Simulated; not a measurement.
# O4CaGeLi2PbF3Cs, r2SCAN: a self-consistent calculation at fixed positions

Program: an electronic-structure code (development build), plane waves with its own PAW datasets. The cell is a stack of two films. It was generated, and needn't be a real material.

## Input

Lengths are in Å, energies in eV and positions fractional. Keys for the starting density, mixing and convergence are left out.

```yaml
crystal:
  lattice:
    - [4.956439, 0.100711, 0.117794]
    - [0.143096, -4.768488, -0.007363]
    - [0.228213, 0.02554, 9.468781]
  atoms:
    - { symbol: O, position: [0.94414, 0.109819, 0.368729] }
    - { symbol: O, position: [0.453853, 0.23705, 0.221652] }
    - { symbol: O, position: [0.947389, 0.104675, 0.048516] }
    - { symbol: O, position: [0.875436, 0.631109, 0.222418] }
    - { symbol: Ca, position: [0.335311, 0.788277, 0.222817] }
    - { symbol: Ge, position: [0.803359, 0.266913, 0.205684] }
    - { symbol: Li, position: [0.824585, 0.790786, 0.025007] }
    - { symbol: Li, position: [0.322652, 0.234556, 0.022877] }
    - { symbol: Pb, position: [0.584872, 0.337911, 0.83676] }
    - { symbol: F, position: [0.594677, 0.336162, 0.569303] }
    - { symbol: F, position: [0.56639, 0.838178, 0.807193] }
    - { symbol: F, position: [0.101193, 0.338576, 0.819636] }
    - { symbol: Cs, position: [0.087823, 0.854767, 0.572224] }
kpoints:
  mp_grid: { grid: [4, 4, 2], shift: [0.5, 0.0, 0.5] }
magnetization:
  spin_polarized: false
scf:
  occupations: { method: gaussian, width: 0.0284 }
  lower_state_search: "off"
hamiltonian:
  pseudopotentials: { kind: paw }
  xc: r2scan
basis:
  ecutwfc: 500
```

## Result

- Free energy: -28851.0884 eV per cell, -2219.3145 eV per atom (its zero depends on the PAW datasets)
- Energy extrapolated to zero smearing: -28851.0884 eV per cell
- Valence electrons: 98
- k-points at the start of the run: 16
- Spin: not polarised

Electrons near each atom are the smooth valence density's integral over a sphere (radii in Å: O 0.95, Ca 1.40, Ge 1.40, Li 1.40, Pb 1.40, F 0.96, Cs 1.40). The spheres may overlap, only waves up to 11 Å⁻¹ are summed, and the values aren't ionic charges.

| Atom | Electrons |
|---|---|
| O 1 | 5.63 |
| O 2 | 5.77 |
| O 3 | 5.78 |
| O 4 | 5.70 |
| Ca 5 | 8.40 |
| Ge 6 | 14.66 |
| Li 7 | 3.88 |
| Li 8 | 3.42 |
| Pb 9 | 11.80 |
| F 10 | 6.60 |
| F 11 | 6.69 |
| F 12 | 6.68 |
| Cs 13 | 6.73 |

Long-wave Fourier components of the smooth valence density, as its integral over the cell times exp(-iG·r), in electrons:

| h k l | d, Å | Re | Im |
|---|---|---|---|
| 0 0 1 | 9.461 | 12.7 | -10.3 |
| 1 0 0 | 4.953 | -0.91 | 15.4 |
| 0 1 0 | 4.770 | 1.38 | -22.9 |
| 0 0 2 | 4.730 | -24.8 | -2.36 |
| 1 0 1 | 4.477 | 2.87 | -8.64 |
| 1 0 -1 | 4.304 | -6.55 | 16.1 |
| 0 1 -1 | 4.266 | 0.09 | -0.25 |
| 0 1 1 | 4.253 | -2.62 | -12.6 |
| 1 0 2 | 3.506 | 9.52 | -7.93 |
| 1 1 0 | 3.453 | 18.9 | -2.70 |
| 1 -1 0 | 3.419 | -5.66 | -5.14 |
| 0 1 -2 | 3.366 | 3.83 | 3.99 |
| 0 1 2 | 3.352 | 9.84 | 1.52 |
| 1 0 -2 | 3.342 | 6.10 | -0.92 |

This state isn't known to be the ground state.
